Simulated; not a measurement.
# Mg4Bi2Si2, PBE0: a self-consistent calculation at fixed positions

Program: an electronic-structure code (development build), plane waves with its own PAW datasets. The cell is a known structure type with other elements put in, then strained and with its atoms displaced. It was generated, and needn't be a real material.

## Input

Lengths are in Å, energies in eV and positions fractional. Keys for the starting density, mixing and convergence are left out.

```yaml
crystal:
  lattice:
    - [2.345798, 3.975426, -0.189635]
    - [-2.329712, 3.966139, -0.023657]
    - [-0.333283, -0.247273, 8.992459]
  atoms:
    - { symbol: Mg, position: [0.348479, 0.327692, 0.571501] }
    - { symbol: Mg, position: [0.655053, 0.645758, 0.073192] }
    - { symbol: Mg, position: [0.325195, 0.345326, 0.925243] }
    - { symbol: Mg, position: [0.665183, 0.649125, 0.423472] }
    - { symbol: Bi, position: [0.330902, 0.336302, 0.243196] }
    - { symbol: Bi, position: [0.658276, 0.681858, 0.758427] }
    - { symbol: Si, position: [0.994885, 0.008904, 0.255093] }
    - { symbol: Si, position: [0.009962, 0.986272, 0.753469] }
kpoints:
  mp_grid: { grid: [3, 3, 1], shift: [0, 0, 0] }
magnetization:
  spin_polarized: false
scf:
  occupations: { method: fermi_dirac }
hamiltonian:
  pseudopotentials: { kind: paw }
  xc: pbe0
basis:
  ecutwfc: 420
```

## Result

The hybrid ran on the mesh above. Its free energy and density were then corrected to a 5×5×2 mesh, by adding the change that a PBE run showed between the two meshes.

- Free energy: -33759.4716 eV per cell, -4219.9339 eV per atom (its zero depends on the PAW datasets)
- Valence electrons: 78
- k-points at the start of the run: 5
- Spin: not polarised

Electrons near each atom are the smooth valence density's integral over a sphere (radii in Å: Mg 1.40, Bi 1.40, Si 1.40). The spheres may overlap, only waves up to 11 Å⁻¹ are summed, and the values aren't ionic charges.

| Atom | Electrons |
|---|---|
| Mg 1 | 8.95 |
| Mg 2 | 9.01 |
| Mg 3 | 9.02 |
| Mg 4 | 8.96 |
| Bi 5 | 13.08 |
| Bi 6 | 13.09 |
| Si 7 | 3.25 |
| Si 8 | 3.26 |

Long-wave Fourier components of the smooth valence density, as its integral over the cell times exp(-iG·r), in electrons:

| h k l | d, Å | Re | Im |
|---|---|---|---|
| 0 0 1 | 8.965 | 1.28 | -0.19 |
| 0 0 2 | 4.483 | -6.41 | 0.88 |
| 1 0 0 | 4.024 | -23.2 | -0.55 |
| 0 1 0 | 4.020 | -23.3 | -0.28 |
| 1 1 0 | 3.966 | -19.3 | -0.53 |
| 1 0 -1 | 3.801 | 4.71 | -0.23 |
| 0 1 1 | 3.717 | -7.03 | 2.17 |
| 1 1 -1 | 3.702 | -3.88 | 0.56 |
| 0 1 -1 | 3.621 | 4.33 | -1.07 |
| 1 1 1 | 3.557 | 3.28 | -1.55 |
| 1 0 1 | 3.554 | -4.22 | -0.91 |
| 1 0 -2 | 3.138 | -1.86 | -0.78 |
| 1 1 -2 | 3.054 | -2.03 | 0.40 |
| 0 1 2 | 3.046 | -5.95 | -1.64 |

This state isn't known to be the ground state.
